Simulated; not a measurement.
# S2Mn2, r2SCAN with spin-orbit coupling: a self-consistent calculation at fixed positions

Program: an electronic-structure code (development build), plane waves with its own PAW datasets. The cell is a known structure type with other elements put in, at an estimated volume. It was generated, and needn't be a real material.

## Input

Lengths are in Å, energies in eV and positions fractional. Keys for the starting density, mixing and convergence are left out.

```yaml
crystal:
  lattice:
    - [2.555954, 2.555954, 5.111908]
    - [5.111908, 2.555954, 2.555954]
    - [2.555954, 5.111908, 2.555954]
  atoms:
    - { symbol: S, position: [0.25, 0.25, 0.25] }
    - { symbol: S, position: [0.75, 0.75, 0.75] }
    - { symbol: Mn, position: [0.0, 0.0, 0.0], spin: 4.5, spin_axis: [0.40825, 0.40825, 0.8165] }
    - { symbol: Mn, position: [0.5, 0.5, 0.5], spin: 4.5, spin_axis: [0.40825, 0.40825, 0.8165] }
kpoints:
  mp_grid: { grid: [6, 6, 6], shift: [0.5, 0.5, 0.5] }
magnetization:
  noncollinear: true
  spin_orbit: true
scf:
  occupations: { method: fermi_dirac, width: 0.0641 }
hamiltonian:
  pseudopotentials: { kind: paw_fr }
  xc: r2scan
basis:
  ecutwfc: 500
```

## Result

- Free energy: -9621.0820 eV per cell, -2405.2705 eV per atom (its zero depends on the PAW datasets)
- Energy extrapolated to zero smearing: -9621.0820 eV per cell
- Valence electrons: 42
- k-points at the start of the run: 216 (the crystal's symmetry wasn't imposed)
- Spin: spinor wavefunctions
- Total spin moment of the cell: about (0.0, 0.0, 0.0) μB

Electrons near each atom are the smooth valence density's integral over a sphere (radii in Å: S 1.32, Mn 1.40). The spheres may overlap, only waves up to 11 Å⁻¹ are summed, and the values aren't ionic charges. The spin moments are the program's own, under a smooth weight round each atom that overlaps its neighbours', so an atom can show some of a neighbour's spin and they needn't add up to the total.

| Atom | Electrons | Spin moment (x, y, z), μB |
|---|---|---|
| S 1 | 5.54 | 0.00, 0.00, 0.00 |
| S 2 | 5.54 | 0.00, 0.00, 0.00 |
| Mn 3 | 14.02 | 1.65, 1.65, 3.30 |
| Mn 4 | 14.02 | -1.65, -1.65, -3.30 |

Long-wave Fourier components of the smooth valence density, as its integral over the cell times exp(-iG·r), in electrons:

| h k l | d, Å | Re | Im |
|---|---|---|---|
| 1 0 1 | 2.951 | 15.2 | 0.00 |
| 0 1 1 | 2.951 | 15.2 | 0.00 |
| 1 1 0 | 2.951 | 15.2 | 0.00 |
| 2 2 2 | 2.951 | 15.3 | 0.00 |
| 1 1 2 | 2.556 | 22.5 | 0.00 |
| 2 1 1 | 2.556 | 22.5 | 0.00 |
| 1 2 1 | 2.556 | 22.5 | 0.00 |
| 0 1 -1 | 1.807 | 14.5 | 0.00 |
| 1 -1 0 | 1.807 | 14.5 | 0.00 |
| 1 0 -1 | 1.807 | 14.5 | 0.00 |
| 2 3 3 | 1.807 | 14.5 | 0.00 |
| 3 2 3 | 1.807 | 14.5 | 0.00 |
| 3 3 2 | 1.807 | 14.5 | 0.00 |
| 0 2 0 | 1.541 | 11.1 | 0.00 |

This state isn't known to be the ground state.
